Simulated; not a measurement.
# KCl, a composed functional: a self-consistent calculation at fixed positions

Program: an electronic-structure code (development build), plane waves with its own PAW datasets. The cell is a known structure type with other elements put in, at an estimated volume, with no exact symmetry. It was generated, and needn't be a real material.

## Input

Lengths are in Å, energies in eV and positions fractional. Keys for the starting density, mixing and convergence are left out.

```yaml
crystal:
  lattice:
    - [-0.0055161, 3.09223329, 3.13039207]
    - [3.08589146, 0.02736095, 3.09751502]
    - [3.07869522, 3.05216099, 0.0345562]
  atoms:
    - { symbol: K, position: [0.933854, 0.042274, 0.008761] }
    - { symbol: Cl, position: [0.504689, 0.466177, 0.485919] }
kpoints:
  mp_grid: { grid: [5, 5, 5], shift: [0.0, 0.0, 0.5] }
magnetization:
  spin_polarized: false
scf:
  occupations: { method: fermi_dirac }
  lower_state_search: "off"
hamiltonian:
  pseudopotentials: { kind: paw }
  xc:
    exchange: { pbe: { weight: 1.0, kappa: 0.791, mu: 0.2316 } }
    correlation: { pbe: { weight: 1.0, beta: 0.0745 } }
basis:
  ecutwfc: 420
```

## Result

- Free energy: -2624.4252 eV per cell, -1312.2126 eV per atom (its zero depends on the PAW datasets)
- Energy extrapolated to zero smearing: -2624.4252 eV per cell
- Valence electrons: 16
- k-points at the start of the run: 63
- Spin: not polarised

Electrons near each atom are the smooth valence density's integral over a sphere (radii in Å: K 1.40, Cl 1.28). The spheres may overlap, only waves up to 11 Å⁻¹ are summed, and the values aren't ionic charges.

| Atom | Electrons |
|---|---|
| K 1 | 7.87 |
| Cl 2 | 6.26 |

Long-wave Fourier components of the smooth valence density, as its integral over the cell times exp(-iG·r), in electrons:

| h k l | d, Å | Re | Im |
|---|---|---|---|
| 1 0 0 | 3.587 | 0.89 | 2.49 |
| 1 1 1 | 3.578 | 1.52 | -0.64 |
| 0 1 0 | 3.536 | 1.29 | -2.45 |
| 0 0 1 | 3.525 | 1.40 | -0.70 |
| 1 1 0 | 3.096 | 8.84 | 1.46 |
| 0 1 1 | 3.085 | 8.49 | -0.51 |
| 1 0 1 | 3.058 | 8.50 | 2.03 |
| 2 1 1 | 2.200 | 4.84 | 2.14 |
| 1 2 1 | 2.186 | 5.01 | 0.27 |
| 1 0 -1 | 2.185 | 4.88 | 1.34 |
| 1 -1 0 | 2.176 | 4.40 | 1.71 |
| 1 1 2 | 2.167 | 5.05 | 0.77 |
| 0 1 -1 | 2.152 | 5.01 | -0.48 |
| 2 1 0 | 1.876 | 1.15 | 1.23 |

This state isn't known to be the ground state.
